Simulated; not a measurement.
# NdCo5, PBE: a self-consistent calculation at fixed positions

Program: an electronic-structure code (development build), plane waves with its own PAW datasets. The cell is a slab in vacuum. It was generated, and needn't be a real material.

## Input

Lengths are in Å, energies in eV and positions fractional. Keys for the starting density, mixing and convergence are left out.

```yaml
crystal:
  lattice:
    - [4.914474, 0.0, 0.0]
    - [2.360379, 6.068123, 0.0]
    - [0.0, 0.0, 15.893662]
  atoms:
    - { symbol: Nd, position: [0.199565, 0.643552, 0.162922] }
    - { symbol: Co, position: [0.721999, 0.109154, 0.158109] }
    - { symbol: Co, position: [0.251396, 0.097649, 0.148434] }
    - { symbol: Co, position: [0.56312, 0.853725, 0.067715] }
    - { symbol: Co, position: [0.372968, 0.251773, 0.029525] }
    - { symbol: Co, position: [0.781209, 0.442475, 0.102327] }
kpoints:
  mp_grid: { grid: [4, 3, 1], shift: [0.5, 0.0, 0.0] }
magnetization:
  spin_polarized: false
scf:
  occupations: { method: fermi_dirac }
  lower_state_search: "off"
hamiltonian:
  pseudopotentials: { kind: paw }
  xc: pbe
basis:
  ecutwfc: 420
```

## Result

- Free energy: -32950.7654 eV per cell, -5491.7942 eV per atom (its zero depends on the PAW datasets)
- Energy extrapolated to zero smearing: -32950.1743 eV per cell
- Valence electrons: 99
- k-points at the start of the run: 6
- Spin: not polarised

Electrons near each atom are the smooth valence density's integral over a sphere (radii in Å: Nd 1.40, Co 1.39). The spheres may overlap, only waves up to 11 Å⁻¹ are summed, and the values aren't ionic charges.

| Atom | Electrons |
|---|---|
| Nd 1 | 11.47 |
| Co 2 | 16.42 |
| Co 3 | 16.63 |
| Co 4 | 16.48 |
| Co 5 | 16.20 |
| Co 6 | 16.33 |

Long-wave Fourier components of the smooth valence density, as its integral over the cell times exp(-iG·r), in electrons:

| h k l | d, Å | Re | Im |
|---|---|---|---|
| 0 0 1 | 15.894 | 71.5 | -59.2 |
| 0 0 2 | 7.947 | 13.5 | -74.9 |
| 0 1 0 | 6.068 | 12.8 | -19.0 |
| 0 1 1 | 5.669 | -1.95 | -24.2 |
| 0 1 -1 | 5.669 | 16.7 | -4.81 |
| 0 0 3 | 5.298 | -28.2 | -45.6 |
| 0 1 2 | 4.823 | -15.0 | -14.7 |
| 0 1 -2 | 4.823 | 7.93 | 5.34 |
| 1 0 0 | 4.580 | -20.7 | 0.44 |
| 1 1 0 | 4.530 | -16.8 | -2.83 |
| 1 0 1 | 4.401 | -18.0 | 6.45 |
| 1 0 -1 | 4.401 | -21.7 | -4.69 |
| 1 1 1 | 4.356 | -20.1 | -1.92 |
| 1 1 -1 | 4.356 | -16.0 | -6.38 |

This state isn't known to be the ground state.
